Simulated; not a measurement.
# ZnI2, a composed functional: a self-consistent calculation at fixed positions

Program: an electronic-structure code (development build), plane waves with its own PAW datasets. The cell is strained, with displaced atoms. It was generated, and needn't be a real material.

## Input

Lengths are in Å, energies in eV and positions fractional. Keys for the starting density, mixing and convergence are left out.

```yaml
crystal:
  lattice:
    - [4.25441, 0.185248, 0.107264]
    - [-1.966775, 3.502235, -0.099441]
    - [-1.892851, 1.016466, 7.091365]
  atoms:
    - { symbol: Zn, position: [0.998261, 0.968851, 0.999735] }
    - { symbol: I, position: [0.276964, 0.727626, 0.763433] }
    - { symbol: I, position: [0.742639, 0.259491, 0.257458] }
kpoints:
  mp_grid: { grid: [5, 5, 3], shift: [0.0, 0.0, 0.5] }
magnetization:
  spin_polarized: false
scf:
  occupations: { method: fermi_dirac }
  lower_state_search: "off"
hamiltonian:
  pseudopotentials: { kind: paw }
  xc: { exchange: { slater: 0.77, rpbe: 0.23 }, correlation: lyp }
basis:
  ecutwfc: 420
```

## Result

- Free energy: -17925.9639 eV per cell, -5975.3213 eV per atom (its zero depends on the PAW datasets)
- Energy extrapolated to zero smearing: -17925.9636 eV per cell
- Valence electrons: 46
- k-points at the start of the run: 38
- Spin: not polarised

Electrons near each atom are the smooth valence density's integral over a sphere (radii in Å: Zn 1.40, I 1.40). The spheres may overlap, only waves up to 11 Å⁻¹ are summed, and the values aren't ionic charges.

| Atom | Electrons |
|---|---|
| Zn 1 | 10.82 |
| I 2 | 15.01 |
| I 3 | 15.01 |

Long-wave Fourier components of the smooth valence density, as the integral over the cell of the density times exp(-iG·r), in electrons:

| h k l | d, Å | Re | Im |
|---|---|---|---|
| 0 0 1 | 7.151 | 11.6 | -0.05 |
| 1 0 0 | 3.761 | 6.72 | 0.26 |
| 0 0 2 | 3.576 | -13.8 | 3.05 |
| 0 1 0 | 3.551 | 6.57 | 1.66 |
| 1 0 -1 | 3.546 | -13.8 | -0.01 |
| 1 -1 -1 | 3.436 | 13.0 | -1.81 |
| 1 -1 0 | 3.397 | -12.9 | 0.58 |
| 0 1 1 | 3.370 | -13.4 | 2.31 |
| 1 0 1 | 3.147 | 29.2 | -2.52 |
| 0 1 -1 | 3.020 | 28.2 | 3.75 |
| 1 -1 -2 | 2.865 | 27.1 | -0.99 |
| 1 0 -2 | 2.801 | 9.27 | 0.15 |
| 1 -1 1 | 2.798 | 3.66 | -0.75 |
| 0 1 2 | 2.713 | 8.81 | 1.47 |

This state isn't known to be the ground state.
